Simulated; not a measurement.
# Br6La2, a composed functional: a self-consistent calculation at fixed positions

Program: an electronic-structure code (development build), plane waves with its own PAW datasets. The cell matches entry 1540318 of the Crystallography Open Database, at 1.014 times its volume per atom.

## Input

Lengths are in Å, energies in eV and positions fractional. Keys for the starting density, mixing and convergence are left out.

```yaml
crystal:
  lattice:
    - [8.00220493, 0.0, 0.0]
    - [-4.00110246, 6.93011362, 0.0]
    - [0.0, 0.0, 4.53308914]
  atoms:
    - { symbol: Br, position: [0.38506, 0.29878, 0.25] }
    - { symbol: Br, position: [0.08628, 0.38506, 0.75] }
    - { symbol: Br, position: [0.70122, 0.08628, 0.25] }
    - { symbol: Br, position: [0.61494, 0.70122, 0.75] }
    - { symbol: Br, position: [0.91372, 0.61494, 0.25] }
    - { symbol: Br, position: [0.29878, 0.91372, 0.75] }
    - { symbol: La, position: [0.3333, 0.6667, 0.25] }
    - { symbol: La, position: [0.6666, 0.3333, 0.75] }
kpoints:
  mp_grid: { grid: [3, 3, 4], shift: [0.0, 0.0, 0.5] }
magnetization:
  spin_polarized: false
scf:
  occupations: { method: fermi_dirac }
  lower_state_search: "off"
hamiltonian:
  pseudopotentials: { kind: paw }
  xc: { exchange: { slater: 0.31, b88: 0.69 }, correlation: pbe }
total_charge: -2
basis:
  ecutwfc: 420
```

## Result

- Free energy: -28893.1888 eV per cell, -3611.6486 eV per atom (its zero depends on the PAW datasets)
- Energy extrapolated to zero smearing: -28893.0367 eV per cell
- Valence electrons: 66
- k-points at the start of the run: 10
- Spin: not polarised

Electrons near each atom are the smooth valence density's integral over a sphere (radii in Å: Br 1.40, La 1.40). The spheres may overlap, only waves up to 11 Å⁻¹ are summed, and the values aren't ionic charges.

| Atom | Electrons |
|---|---|
| Br 1 | 6.17 |
| Br 2 | 6.17 |
| Br 3 | 6.17 |
| Br 4 | 6.17 |
| Br 5 | 6.17 |
| Br 6 | 6.17 |
| La 7 | 8.32 |
| La 8 | 8.32 |

Long-wave Fourier components of the smooth valence density, as its integral over the cell times exp(-iG·r), in electrons:

| h k l | d, Å | Re | Im |
|---|---|---|---|
| 0 1 0 | 6.930 | -11.1 | 0.00 |
| 1 0 0 | 6.930 | -11.1 | 0.00 |
| 1 -1 0 | 6.930 | -11.1 | 0.00 |
| 1 1 0 | 4.001 | 2.00 | 0.00 |
| 1 -2 0 | 4.001 | 2.00 | 0.00 |
| 2 -1 0 | 4.001 | 2.00 | 0.01 |
| 0 1 1 | 3.794 | 3.13 | 0.00 |
| 0 1 -1 | 3.794 | -3.13 | 0.00 |
| 1 0 1 | 3.794 | -3.13 | 0.00 |
| 1 0 -1 | 3.794 | 3.13 | 0.00 |
| 1 -1 1 | 3.794 | 3.13 | 0.00 |
| 1 -1 -1 | 3.794 | -3.13 | 0.00 |
| 0 2 0 | 3.465 | -6.64 | 0.00 |
| 2 0 0 | 3.465 | -6.63 | 0.00 |

This state isn't known to be the ground state.
